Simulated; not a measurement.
# Bi4Y2I2O8, a composed functional: a self-consistent calculation at fixed positions

Program: an electronic-structure code (development build), plane waves with its own PAW datasets. The cell is a slab in vacuum. It was generated, and needn't be a real material.

## Input

Lengths are in Å, energies in eV and positions fractional. Keys for the starting density, mixing and convergence are left out.

```yaml
crystal:
  lattice:
    - [9.621088, 0.0, 0.0]
    - [-0.077533, 3.94119, 0.0]
    - [0.0, 0.0, 15.012153]
  atoms:
    - { symbol: Bi, position: [0.736255, 0.489741, 0.204997] }
    - { symbol: Bi, position: [0.729476, 0.477283, 0.453495] }
    - { symbol: Bi, position: [0.254317, 0.498679, 0.196269] }
    - { symbol: Bi, position: [0.247966, 0.495811, 0.460545] }
    - { symbol: "Y", position: [0.995331, 0.014458, 0.073848] }
    - { symbol: "Y", position: [0.992783, 0.979592, 0.329235] }
    - { symbol: I, position: [0.499516, 0.0048, 0.070805] }
    - { symbol: I, position: [0.495429, 0.973909, 0.32862] }
    - { symbol: O, position: [0.86177, 0.514058, 0.065083] }
    - { symbol: O, position: [0.851218, 0.478977, 0.325268] }
    - { symbol: O, position: [0.856675, 0.96355, 0.196211] }
    - { symbol: O, position: [0.846431, 0.967374, 0.460248] }
    - { symbol: O, position: [0.138195, 0.51727, 0.064044] }
    - { symbol: O, position: [0.140968, 0.466119, 0.328499] }
    - { symbol: O, position: [0.140899, 0.975339, 0.197216] }
    - { symbol: O, position: [0.13296, 0.95488, 0.460419] }
kpoints:
  mp_grid: { grid: [2, 5, 1], shift: [0.5, 0.0, 0.0] }
magnetization:
  spin_polarized: false
scf:
  occupations: { method: fermi_dirac }
  lower_state_search: "off"
hamiltonian:
  pseudopotentials: { kind: paw }
  xc: { exchange: b88, correlation: lda }
basis:
  ecutwfc: 420
```

## Result

- Free energy: -77780.0472 eV per cell, -4861.2529 eV per atom (its zero depends on the PAW datasets)
- Energy extrapolated to zero smearing: -77779.9646 eV per cell
- Valence electrons: 164
- k-points at the start of the run: 5
- Spin: not polarised

Electrons near each atom are the smooth valence density's integral over a sphere (radii in Å: Bi 1.40, Y 1.40, I 1.40, O 0.95). The spheres may overlap, only waves up to 11 Å⁻¹ are summed, and the values aren't ionic charges.

| Atom | Electrons |
|---|---|
| Bi 1 | 12.74 |
| Bi 2 | 12.66 |
| Bi 3 | 12.71 |
| Bi 4 | 12.69 |
| Y 5 | 8.84 |
| Y 6 | 8.83 |
| I 7 | 15.08 |
| I 8 | 15.15 |
| O 9 | 5.59 |
| O 10 | 5.76 |
| O 11 | 5.74 |
| O 12 | 5.61 |
| O 13 | 5.60 |
| O 14 | 5.70 |
| O 15 | 5.73 |
| O 16 | 5.63 |

Long-wave Fourier components of the smooth valence density, as the integral over the cell of the density times exp(-iG·r), in electrons:

| h k l | d, Å | Re | Im |
|---|---|---|---|
| 0 0 1 | 15.012 | -9.48 | -101 |
| 1 0 0 | 9.619 | 14.2 | 0.77 |
| 1 0 1 | 8.099 | -1.74 | -8.91 |
| 1 0 -1 | 8.099 | -4.08 | 7.62 |
| 0 0 2 | 7.506 | 5.65 | -1.09 |
| 1 0 2 | 5.918 | -0.88 | -2.53 |
| 1 0 -2 | 5.918 | 2.90 | 0.30 |
| 0 0 3 | 5.004 | -10.1 | -33.2 |
| 2 0 0 | 4.810 | -10.7 | -2.91 |
| 2 0 1 | 4.580 | 23.0 | 7.44 |
| 2 0 -1 | 4.580 | 24.5 | -1.76 |
| 1 0 3 | 4.439 | -7.58 | 0.26 |
| 1 0 -3 | 4.439 | -7.24 | 3.32 |
| 2 0 2 | 4.050 | 1.15 | -0.40 |

This state isn't known to be the ground state.
